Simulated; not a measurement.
# Li2O7P2Ni2, BLYP: a self-consistent calculation at fixed positions

Program: an electronic-structure code (development build), plane waves with its own PAW datasets. The cell is a crystal's, with a point defect. It was generated, and needn't be a real material.

## Input

Lengths are in Å, energies in eV and positions fractional. Keys for the starting density, mixing and convergence are left out.

```yaml
crystal:
  lattice:
    - [2.487052, 3.963806, 0.006117]
    - [2.812019, -4.178046, 0.011392]
    - [-0.020013, 0.003975, -6.178369]
  atoms:
    - { symbol: Li, position: [0.660465, 0.322101, 0.76821] }
    - { symbol: Li, position: [0.339866, 0.696157, 0.250565] }
    - { symbol: O, position: [0.768824, 0.261343, 0.435294] }
    - { symbol: O, position: [0.763991, 0.240185, 0.035986] }
    - { symbol: O, position: [0.275615, 0.774936, 0.549604] }
    - { symbol: P, position: [0.350807, 0.632505, 0.767777] }
    - { symbol: P, position: [0.645112, 0.35571, 0.250325] }
    - { symbol: O, position: [0.670488, 0.752724, 0.744268] }
    - { symbol: O, position: [0.285663, 0.22133, 0.248622] }
    - { symbol: O, position: [0.791414, 0.703231, 0.256268] }
    - { symbol: O, position: [0.234337, 0.309281, 0.749073] }
    - { symbol: Ni, position: [0.003633, 0.00811, 0.010462] }
    - { symbol: Ni, position: [0.995966, 0.986869, 0.509931] }
kpoints:
  mp_grid: { grid: [4, 4, 3], shift: [0.0, 0.5, 0.5] }
magnetization:
  spin_polarized: false
scf:
  occupations: { method: fermi_dirac }
  lower_state_search: "off"
hamiltonian:
  pseudopotentials: { kind: paw }
  xc: blyp
basis:
  ecutwfc: 420
```

## Result

- Free energy: -17612.4827 eV per cell, -1354.8064 eV per atom (its zero depends on the PAW datasets)
- Energy extrapolated to zero smearing: -17612.3302 eV per cell
- Valence electrons: 94
- k-points at the start of the run: 24
- Spin: not polarised

Electrons near each atom are the smooth valence density's integral over a sphere (radii in Å: Li 1.40, O 0.95, P 1.39, Ni 1.38). The spheres may overlap, only waves up to 11 Å⁻¹ are summed, and the values aren't ionic charges.

| Atom | Electrons |
|---|---|
| Li 1 | 3.55 |
| Li 2 | 2.99 |
| O 3 | 6.01 |
| O 4 | 5.87 |
| O 5 | 5.82 |
| P 6 | 9.18 |
| P 7 | 9.63 |
| O 8 | 6.10 |
| O 9 | 5.93 |
| O 10 | 5.87 |
| O 11 | 5.96 |
| Ni 12 | 17.61 |
| Ni 13 | 17.56 |

Long-wave Fourier components of the smooth valence density, as its integral over the cell times exp(-iG·r), in electrons:

| h k l | d, Å | Re | Im |
|---|---|---|---|
| 0 0 1 | 6.178 | -4.77 | -1.75 |
| 0 1 0 | 4.603 | 24.0 | -4.63 |
| 1 0 0 | 4.276 | 23.5 | 4.50 |
| 1 -1 0 | 4.061 | 29.1 | 0.68 |
| 0 1 -1 | 3.702 | 4.71 | -5.99 |
| 0 1 1 | 3.680 | -5.24 | -8.58 |
| 1 0 -1 | 3.524 | -4.63 | 6.44 |
| 1 0 1 | 3.509 | 5.46 | 1.11 |
| 1 -1 1 | 3.395 | -5.33 | 3.37 |
| 1 -1 -1 | 3.392 | 13.2 | 0.08 |
| 0 0 2 | 3.089 | 13.2 | -3.89 |
| 1 1 0 | 2.643 | 27.2 | -2.56 |
| 0 1 -2 | 2.572 | 26.4 | 1.49 |
| 0 1 2 | 2.558 | 33.2 | -7.34 |

This state isn't known to be the ground state.
